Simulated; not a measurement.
# Tm2O8Cr2, PBE: a self-consistent calculation at fixed positions

Program: an electronic-structure code (development build), plane waves with its own PAW datasets. The cell is strained, with displaced atoms. It was generated, and needn't be a real material.

## Input

Lengths are in Å, energies in eV and positions fractional. Keys for the starting density, mixing and convergence are left out.

```yaml
crystal:
  lattice:
    - [-3.396062, 3.393464, 2.978543]
    - [3.392955, -3.394508, 2.976196]
    - [3.399078, 3.397524, -2.979731]
  atoms:
    - { symbol: Tm, position: [0.855158, 0.108701, 0.729171] }
    - { symbol: Tm, position: [0.139524, 0.896591, 0.2678] }
    - { symbol: O, position: [0.639901, 0.19647, 0.460799] }
    - { symbol: O, position: [0.188475, 0.256705, 0.557521] }
    - { symbol: O, position: [0.247006, 0.18474, 0.066281] }
    - { symbol: O, position: [0.223706, 0.65146, 0.945023] }
    - { symbol: O, position: [0.372534, 0.798931, 0.558508] }
    - { symbol: O, position: [0.820241, 0.377168, 0.076151] }
    - { symbol: O, position: [0.755156, 0.802127, 0.920401] }
    - { symbol: O, position: [0.811506, 0.750117, 0.450832] }
    - { symbol: Cr, position: [0.623855, 0.364674, 0.254461] }
    - { symbol: Cr, position: [0.374306, 0.613636, 0.752202] }
kpoints:
  mp_grid: { grid: [4, 4, 4], shift: [0.0, 0.0, 0.0] }
magnetization:
  spin_polarized: false
scf:
  occupations: { method: fermi_dirac }
  lower_state_search: "off"
hamiltonian:
  pseudopotentials: { kind: paw }
  xc: pbe
basis:
  ecutwfc: 420
```

## Result

- Free energy: -37125.0807 eV per cell, -3093.7567 eV per atom (its zero depends on the PAW datasets)
- Energy extrapolated to zero smearing: -37124.6991 eV per cell
- Valence electrons: 122
- k-points at the start of the run: 36
- Spin: not polarised

Electrons near each atom are the smooth valence density's integral over a sphere (radii in Å: Tm 1.40, O 0.95, Cr 1.40). The spheres may overlap, only waves up to 11 Å⁻¹ are summed, and the values aren't ionic charges.

| Atom | Electrons |
|---|---|
| Tm 1 | 21.50 |
| Tm 2 | 21.35 |
| O 3 | 5.83 |
| O 4 | 5.87 |
| O 5 | 5.75 |
| O 6 | 5.82 |
| O 7 | 5.78 |
| O 8 | 5.74 |
| O 9 | 5.75 |
| O 10 | 5.76 |
| Cr 11 | 16.01 |
| Cr 12 | 16.87 |

Long-wave Fourier components of the smooth valence density, as its integral over the cell times exp(-iG·r), in electrons:

| h k l | d, Å | Re | Im |
|---|---|---|---|
| 0 0 1 | 4.804 | -5.77 | 0.59 |
| 1 -1 0 | 4.800 | 0.82 | 0.72 |
| 1 0 -1 | 4.480 | 11.7 | -0.47 |
| 0 1 -1 | 4.478 | -9.52 | 2.08 |
| 1 0 0 | 4.476 | 8.04 | 0.20 |
| 0 1 0 | 4.475 | 13.8 | -0.71 |
| 1 -1 -1 | 3.396 | 58.5 | -1.26 |
| 1 -1 1 | 3.396 | -58.2 | 0.47 |
| 1 1 -1 | 2.977 | 4.83 | -1.41 |
| 1 0 -2 | 2.708 | -2.40 | 0.41 |
| 0 1 -2 | 2.707 | 5.39 | 1.49 |
| 2 -1 -1 | 2.706 | 0.65 | 0.51 |
| 1 0 1 | 2.705 | -4.37 | -2.75 |
| 0 1 1 | 2.705 | -6.81 | 0.51 |

This state isn't known to be the ground state.
